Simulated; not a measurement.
# PbBr2, PBE: a self-consistent calculation at fixed positions

Program: an electronic-structure code (development build), plane waves with its own PAW datasets. The cell is a known structure type with other elements put in, then strained and with its atoms displaced. It was generated, and needn't be a real material.

## Input

Lengths are in Å, energies in eV and positions fractional. Keys for the starting density, mixing and convergence are left out.

```yaml
crystal:
  lattice:
    - [4.103089, 0.004572, -0.004216]
    - [-2.047584, 3.549819, 0.001808]
    - [-2.056597, 1.181225, 6.217266]
  atoms:
    - { symbol: Pb, position: [0.998863, 0.993617, 0.998733] }
    - { symbol: Br, position: [0.185594, 0.747309, 0.743374] }
    - { symbol: Br, position: [0.736134, 0.215376, 0.241373] }
kpoints:
  mp_grid: { grid: [5, 5, 3], shift: [0.0, 0.0, 0.5] }
magnetization:
  spin_polarized: false
scf:
  occupations: { method: fermi_dirac }
  lower_state_search: "off"
hamiltonian:
  pseudopotentials: { kind: paw }
  xc: pbe
basis:
  ecutwfc: 420
```

## Result

- Free energy: -17474.5719 eV per cell, -5824.8573 eV per atom (its zero depends on the PAW datasets)
- Energy extrapolated to zero smearing: -17474.5719 eV per cell
- Valence electrons: 28
- k-points at the start of the run: 38
- Spin: not polarised

Electrons near each atom are the smooth valence density's integral over a sphere (radii in Å: Pb 1.40, Br 1.40). The spheres may overlap, only waves up to 11 Å⁻¹ are summed, and the values aren't ionic charges.

| Atom | Electrons |
|---|---|
| Pb 1 | 12.02 |
| Br 2 | 6.15 |
| Br 3 | 6.16 |

Long-wave Fourier components of the smooth valence density, as the integral over the cell of the density times exp(-iG·r), in electrons:

| h k l | d, Å | Re | Im |
|---|---|---|---|
| 0 0 1 | 6.215 | 11.7 | 0.11 |
| 1 0 0 | 3.492 | 9.65 | 0.37 |
| 0 1 0 | 3.490 | 9.26 | 0.43 |
| 1 -1 -1 | 3.488 | 6.60 | -0.48 |
| 1 0 -1 | 3.325 | 1.63 | -1.32 |
| 0 1 1 | 3.319 | 1.53 | -0.72 |
| 1 -1 0 | 3.315 | 1.66 | -1.11 |
| 0 0 2 | 3.108 | 1.70 | -0.46 |
| 1 -1 -2 | 2.826 | 11.9 | -0.16 |
| 0 1 -1 | 2.825 | 12.2 | 0.59 |
| 1 0 1 | 2.825 | 11.9 | 1.60 |
| 1 0 -2 | 2.576 | 5.53 | -0.17 |
| 0 1 2 | 2.572 | 5.75 | 0.24 |
| 1 -1 1 | 2.569 | 7.20 | 0.01 |

This state isn't known to be the ground state.
